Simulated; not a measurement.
# SiCs2F6, PBE: a self-consistent calculation at fixed positions

Program: an electronic-structure code (development build), plane waves with its own PAW datasets. The cell matches entry 1010285 of the Crystallography Open Database, at 1.032 times its volume per atom.

## Input

Lengths are in Å, energies in eV and positions fractional. Keys for the starting density, mixing and convergence are left out.

```yaml
crystal:
  lattice:
    - [0.0, 4.491172, 4.491172]
    - [4.491172, 0.0, 4.491172]
    - [4.491172, 4.491172, 0.0]
  atoms:
    - { symbol: Si, position: [0.0, 0.0, 0.0] }
    - { symbol: Cs, position: [0.25, 0.25, 0.25] }
    - { symbol: Cs, position: [0.75, 0.75, 0.75] }
    - { symbol: F, position: [0.79, 0.21, 0.21] }
    - { symbol: F, position: [0.21, 0.79, 0.21] }
    - { symbol: F, position: [0.21, 0.79, 0.79] }
    - { symbol: F, position: [0.79, 0.21, 0.79] }
    - { symbol: F, position: [0.21, 0.21, 0.79] }
    - { symbol: F, position: [0.79, 0.79, 0.21] }
kpoints:
  mp_grid: { grid: [4, 4, 4], shift: [0.0, 0.0, 0.0] }
magnetization:
  spin_polarized: false
scf:
  occupations: { method: fermi_dirac }
  lower_state_search: "off"
hamiltonian:
  pseudopotentials: { kind: paw }
  xc: pbe
basis:
  ecutwfc: 420
```

## Result

- Free energy: -16837.7242 eV per cell, -1870.8582 eV per atom (its zero depends on the PAW datasets)
- Energy extrapolated to zero smearing: -16837.7242 eV per cell
- Valence electrons: 64
- k-points at the start of the run: 8
- Spin: not polarised

Electrons near each atom are the smooth valence density's integral over a sphere (radii in Å: Si 1.40, Cs 1.40, F 0.96). The spheres may overlap, only waves up to 11 Å⁻¹ are summed, and the values aren't ionic charges.

| Atom | Electrons |
|---|---|
| Si 1 | 4.47 |
| Cs 2 | 6.70 |
| Cs 3 | 6.70 |
| F 4 | 6.69 |
| F 5 | 6.69 |
| F 6 | 6.69 |
| F 7 | 6.69 |
| F 8 | 6.69 |
| F 9 | 6.69 |

Long-wave Fourier components of the smooth valence density, as its integral over the cell times exp(-iG·r), in electrons:

| h k l | d, Å | Re | Im |
|---|---|---|---|
| 0 0 1 | 5.186 | 11.9 | 0.00 |
| 0 1 0 | 5.186 | 11.9 | 0.00 |
| 1 0 0 | 5.186 | 11.9 | 0.00 |
| 1 1 1 | 5.186 | 11.9 | 0.00 |
| 0 1 1 | 4.491 | 5.53 | 0.00 |
| 1 0 1 | 4.491 | 5.53 | 0.00 |
| 1 1 0 | 4.491 | 5.53 | 0.00 |
| 0 1 -1 | 3.176 | -0.87 | 0.00 |
| 1 0 -1 | 3.176 | -0.87 | 0.00 |
| 1 1 2 | 3.176 | -0.87 | 0.00 |
| 1 -1 0 | 3.176 | -0.87 | 0.00 |
| 1 2 1 | 3.176 | -0.87 | 0.00 |
| 2 1 1 | 3.176 | -0.87 | 0.00 |
| 1 1 -1 | 2.708 | -1.42 | 0.00 |

This state isn't known to be the ground state.
